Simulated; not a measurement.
# Mg4Sn4Sr4, PBE: a self-consistent calculation at fixed positions

Program: an electronic-structure code (development build), plane waves with its own PAW datasets. The cell is strained, with displaced atoms. It was generated, and needn't be a real material.

## Input

Lengths are in Å, energies in eV and positions fractional. Keys for the starting density, mixing and convergence are left out.

```yaml
crystal:
  lattice:
    - [7.845649, 4.2e-05, -0.009431]
    - [2.5e-05, 4.765719, -0.030797]
    - [-0.010088, -0.05477, 8.517974]
  atoms:
    - { symbol: Mg, position: [0.67267, 0.324067, 0.055901] }
    - { symbol: Mg, position: [0.83955, 0.70474, 0.540221] }
    - { symbol: Mg, position: [0.131398, 0.201323, 0.445292] }
    - { symbol: Mg, position: [0.382274, 0.804129, 0.986278] }
    - { symbol: Sn, position: [0.242517, 0.252843, 0.087089] }
    - { symbol: Sn, position: [0.221985, 0.744347, 0.60609] }
    - { symbol: Sn, position: [0.75125, 0.272663, 0.403071] }
    - { symbol: Sn, position: [0.686538, 0.787729, 0.899905] }
    - { symbol: Sr, position: [0.482143, 0.271113, 0.701626] }
    - { symbol: Sr, position: [0.01703, 0.757211, 0.197353] }
    - { symbol: Sr, position: [0.976563, 0.216055, 0.771186] }
    - { symbol: Sr, position: [0.512652, 0.822373, 0.336995] }
kpoints:
  mp_grid: { grid: [3, 4, 2], shift: [0.0, 0.0, 0.5] }
magnetization:
  spin_polarized: false
scf:
  occupations: { method: fermi_dirac }
  lower_state_search: "off"
hamiltonian:
  pseudopotentials: { kind: paw }
  xc: pbe
basis:
  ecutwfc: 420
```

## Result

- Free energy: -45972.1978 eV per cell, -3831.0165 eV per atom (its zero depends on the PAW datasets)
- Energy extrapolated to zero smearing: -45972.1684 eV per cell
- Valence electrons: 136
- k-points at the start of the run: 12
- Spin: not polarised

Electrons near each atom are the smooth valence density's integral over a sphere (radii in Å: Mg 1.40, Sn 1.40, Sr 1.40). The spheres may overlap, only waves up to 11 Å⁻¹ are summed, and the values aren't ionic charges.

| Atom | Electrons |
|---|---|
| Mg 1 | 9.00 |
| Mg 2 | 9.12 |
| Mg 3 | 9.03 |
| Mg 4 | 9.20 |
| Sn 5 | 12.44 |
| Sn 6 | 12.44 |
| Sn 7 | 12.54 |
| Sn 8 | 12.52 |
| Sr 9 | 8.11 |
| Sr 10 | 8.11 |
| Sr 11 | 8.10 |
| Sr 12 | 8.15 |

Long-wave Fourier components of the smooth valence density, as the integral over the cell of the density times exp(-iG·r), in electrons:

| h k l | d, Å | Re | Im |
|---|---|---|---|
| 0 0 1 | 8.517 | -2.21 | -0.49 |
| 1 0 0 | 7.846 | -2.02 | 2.19 |
| 1 0 -1 | 5.777 | -15.7 | 0.47 |
| 1 0 1 | 5.764 | -15.7 | -3.95 |
| 0 1 0 | 4.765 | 3.58 | -0.20 |
| 0 0 2 | 4.259 | 22.2 | -2.51 |
| 0 1 -1 | 4.182 | 10.0 | 0.17 |
| 0 1 1 | 4.136 | -6.82 | 0.43 |
| 1 -1 0 | 4.073 | -1.75 | -1.65 |
| 1 1 0 | 4.073 | -0.65 | -12.1 |
| 2 0 0 | 3.923 | -20.7 | -10.0 |
| 1 0 -2 | 3.747 | 21.1 | 7.69 |
| 1 0 2 | 3.739 | -29.0 | -5.98 |
| 1 1 -1 | 3.692 | -5.71 | -3.27 |

This state isn't known to be the ground state.
